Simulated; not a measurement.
# I2O4Sr2Bi2, r2SCAN: a self-consistent calculation at fixed positions

Program: an electronic-structure code (development build), plane waves with its own PAW datasets. The cell is strained, with displaced atoms. It was generated, and needn't be a real material.

## Input

Lengths are in Å, energies in eV and positions fractional. Keys for the starting density, mixing and convergence are left out.

```yaml
crystal:
  lattice:
    - [6.028264, -0.08711, 0.128728]
    - [3.114517, -6.81121, -0.07904]
    - [-0.125747, -0.121558, -5.717317]
  atoms:
    - { symbol: I, position: [0.746764, 0.525395, 0.768171] }
    - { symbol: I, position: [0.263357, 0.4705, 0.267666] }
    - { symbol: O, position: [0.2581, 0.999281, 0.9662] }
    - { symbol: O, position: [0.732985, 0.985464, 0.469916] }
    - { symbol: O, position: [0.720556, 0.003503, 0.019222] }
    - { symbol: O, position: [0.257723, 0.008716, 0.457835] }
    - { symbol: Sr, position: [0.401401, 0.174582, 0.75821] }
    - { symbol: Sr, position: [0.545877, 0.848728, 0.236008] }
    - { symbol: Bi, position: [0.061879, 0.851768, 0.764505] }
    - { symbol: Bi, position: [0.938272, 0.148746, 0.341086] }
kpoints:
  mp_grid: { grid: [4, 3, 3], shift: [0.0, 0.5, 0.0] }
magnetization:
  spin_polarized: false
scf:
  occupations: { method: cold, width: 0.2182 }
  lower_state_search: "off"
hamiltonian:
  pseudopotentials: { kind: paw }
  xc: r2scan
basis:
  ecutwfc: 500
```

## Result

- Free energy: -49267.6452 eV per cell, -4926.7645 eV per atom (its zero depends on the PAW datasets)
- Energy extrapolated to zero smearing: -49267.6452 eV per cell
- Valence electrons: 108
- k-points at the start of the run: 19
- Spin: not polarised

Electrons near each atom are the smooth valence density's integral over a sphere (radii in Å: I 1.40, O 0.95, Sr 1.40, Bi 1.40). The spheres may overlap, only waves up to 11 Å⁻¹ are summed, and the values aren't ionic charges.

| Atom | Electrons |
|---|---|
| I 1 | 15.12 |
| I 2 | 15.14 |
| O 3 | 5.71 |
| O 4 | 5.65 |
| O 5 | 5.63 |
| O 6 | 5.89 |
| Sr 7 | 8.23 |
| Sr 8 | 8.45 |
| Bi 9 | 12.56 |
| Bi 10 | 13.05 |

Long-wave Fourier components of the smooth valence density, as its integral over the cell times exp(-iG·r), in electrons:

| h k l | d, Å | Re | Im |
|---|---|---|---|
| 0 1 0 | 6.761 | 16.9 | -0.92 |
| 0 0 1 | 5.709 | -4.03 | -0.26 |
| 1 1 0 | 5.565 | 1.20 | -1.25 |
| 1 0 0 | 5.439 | 4.71 | -2.18 |
| 0 1 1 | 4.458 | -11.0 | 3.99 |
| 0 1 -1 | 4.272 | 6.75 | 7.35 |
| 1 0 -1 | 4.056 | 5.87 | -3.00 |
| 1 1 -1 | 4.032 | -14.0 | -0.35 |
| 1 1 1 | 3.940 | 5.75 | 0.83 |
| 1 0 1 | 3.830 | -15.9 | 3.57 |
| 1 2 0 | 3.663 | 5.50 | -0.32 |
| 1 -1 0 | 3.556 | 7.08 | -0.53 |
| 0 2 0 | 3.380 | 30.3 | 1.53 |
| 1 -1 -1 | 3.104 | -47.5 | -8.90 |

This state isn't known to be the ground state.
